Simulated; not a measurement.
# Co2Sn4, a composed functional: a self-consistent calculation at fixed positions

Program: an electronic-structure code (development build), plane waves with its own PAW datasets. The cell is a known structure type with other elements put in, at an estimated volume. It was generated, and needn't be a real material.

## Input

Lengths are in Å, energies in eV and positions fractional. Keys for the starting density, mixing and convergence are left out.

```yaml
crystal:
  lattice:
    - [5.753889, 0.0, 0.0]
    - [0.0, 5.753889, 0.0]
    - [0.0, 0.0, 3.815879]
  atoms:
    - { symbol: Co, position: [0.0, 0.0, 0.0], spin: 3.0 }
    - { symbol: Co, position: [0.5, 0.5, 0.5], spin: -3.0 }
    - { symbol: Sn, position: [0.30356, 0.30356, 0.0] }
    - { symbol: Sn, position: [0.19644, 0.80356, 0.5] }
    - { symbol: Sn, position: [0.69644, 0.69644, 0.0] }
    - { symbol: Sn, position: [0.80356, 0.19644, 0.5] }
kpoints:
  mp_grid: { grid: [3, 3, 5], shift: [0, 0, 0] }
magnetization:
  spin_polarized: true
scf:
  occupations: { method: fermi_dirac }
hamiltonian:
  pseudopotentials: { kind: paw }
  xc:
    exchange: hjs_pbesol
    correlation: pbesol
    exx: { coeff: 0.217, omega: 0.154 }
basis:
  ecutwfc: 420
```

## Result

- Free energy: -34081.8163 eV per cell, -5680.3027 eV per atom (its zero depends on the PAW datasets)
- Energy extrapolated to zero smearing: -34081.7994 eV per cell
- Valence electrons: 90
- k-points at the start of the run: 12
- Spin: collinear
- Total spin moment of the cell: about 0.0 μB

Electrons near each atom are the smooth valence density's integral over a sphere (radii in Å: Co 1.39, Sn 1.40). The spheres may overlap, only waves up to 11 Å⁻¹ are summed, and the values aren't ionic charges. The spin moments are the program's own, from other spheres that don't overlap.

| Atom | Electrons | Spin moment, μB |
|---|---|---|
| Co 1 | 17.17 | 0.57 |
| Co 2 | 17.17 | -0.57 |
| Sn 3 | 12.31 | 0.00 |
| Sn 4 | 12.31 | 0.00 |
| Sn 5 | 12.31 | 0.00 |
| Sn 6 | 12.31 | 0.00 |

Long-wave Fourier components of the smooth valence density, as its integral over the cell times exp(-iG·r), in electrons:

| h k l | d, Å | Re | Im |
|---|---|---|---|
| 1 1 0 | 4.069 | 33.3 | 0.00 |
| 1 -1 0 | 4.069 | 33.3 | 0.00 |
| 0 1 1 | 3.180 | 14.9 | 0.00 |
| 0 1 -1 | 3.180 | 14.9 | 0.00 |
| 1 0 1 | 3.180 | 14.9 | 0.00 |
| 1 0 -1 | 3.180 | 14.9 | 0.00 |
| 0 2 0 | 2.877 | 0.21 | 0.00 |
| 2 0 0 | 2.877 | 0.21 | 0.00 |
| 1 1 1 | 2.783 | -27.0 | 0.00 |
| 1 1 -1 | 2.783 | -27.0 | 0.00 |
| 1 -1 1 | 2.783 | 27.0 | 0.00 |
| 1 -1 -1 | 2.783 | 27.0 | 0.00 |
| 1 2 0 | 2.573 | 16.5 | 0.00 |
| 1 -2 0 | 2.573 | -16.5 | 0.00 |

This state isn't known to be the ground state.
